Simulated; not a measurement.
# O3Lu3N3, a composed functional: a self-consistent calculation at fixed positions

Program: an electronic-structure code (development build), plane waves with its own PAW datasets. The cell is a known structure type with other elements put in, then strained and with its atoms displaced. It was generated, and needn't be a real material.

## Input

Lengths are in Å, energies in eV and positions fractional. Keys for the starting density, mixing and convergence are left out.

```yaml
crystal:
  lattice:
    - [7.79665, -0.218852, -0.15895]
    - [-4.087857, 6.874334, -0.093553]
    - [-0.087847, -0.110421, 4.39456]
  atoms:
    - { symbol: O, position: [0.000383, 0.982454, 0.469486] }
    - { symbol: Lu, position: [0.996094, 0.004941, 0.021859] }
    - { symbol: O, position: [0.340825, 0.66131, 0.509858] }
    - { symbol: O, position: [0.640542, 0.348106, 0.483396] }
    - { symbol: Lu, position: [0.349938, 0.670407, 0.98895] }
    - { symbol: Lu, position: [0.687316, 0.332682, 0.030641] }
    - { symbol: "N", position: [0.488009, 0.991213, 0.988289] }
    - { symbol: "N", position: [0.483303, 0.469469, 0.009039] }
    - { symbol: "N", position: [0.006114, 0.508548, 0.975419] }
kpoints:
  mp_grid: { grid: [2, 2, 3], shift: [0, 0, 0] }
magnetization:
  spin_polarized: false
scf:
  occupations: { method: fermi_dirac }
hamiltonian:
  pseudopotentials: { kind: paw }
  xc: { preset: r2scan0, exx: 0.124 }
basis:
  ecutwfc: 500
```

## Result

The hybrid ran on the mesh above. Its free energy and density were then corrected to a 3×3×4 mesh, by adding the change that an r2SCAN run showed between the two meshes.

- Free energy: -47075.5370 eV per cell, -5230.6152 eV per atom (its zero depends on the PAW datasets)
- Valence electrons: 108
- k-points at the start of the run: 8
- Spin: not polarised

Electrons near each atom are the smooth valence density's integral over a sphere (radii in Å: O 0.95, Lu 1.40, N 1.02). The spheres may overlap, only waves up to 11 Å⁻¹ are summed, and the values aren't ionic charges.

| Atom | Electrons |
|---|---|
| O 1 | 5.66 |
| Lu 2 | 22.71 |
| O 3 | 5.53 |
| O 4 | 5.53 |
| Lu 5 | 23.09 |
| Lu 6 | 23.12 |
| N 7 | 4.45 |
| N 8 | 4.36 |
| N 9 | 4.49 |

Long-wave Fourier components of the smooth valence density, as its integral over the cell times exp(-iG·r), in electrons:

| h k l | d, Å | Re | Im |
|---|---|---|---|
| 1 -1 0 | 6.917 | -4.10 | 2.11 |
| 0 1 0 | 6.750 | -4.97 | 0.00 |
| 1 0 0 | 6.580 | -5.25 | 1.60 |
| 0 0 1 | 4.387 | 56.4 | -5.78 |
| 1 -2 0 | 3.997 | 70.1 | -0.58 |
| 2 -1 0 | 3.891 | 68.4 | -5.84 |
| 1 1 0 | 3.802 | 68.8 | -3.12 |
| 0 1 -1 | 3.770 | 1.90 | 1.13 |
| 1 0 -1 | 3.759 | -8.19 | 4.13 |
| 1 -1 -1 | 3.723 | -1.75 | 6.91 |
| 1 -1 1 | 3.687 | -11.4 | 0.74 |
| 0 1 1 | 3.594 | -8.10 | -3.60 |
| 1 0 1 | 3.551 | 2.36 | -0.39 |
| 2 -2 0 | 3.458 | 10.4 | 2.84 |

This state isn't known to be the ground state.
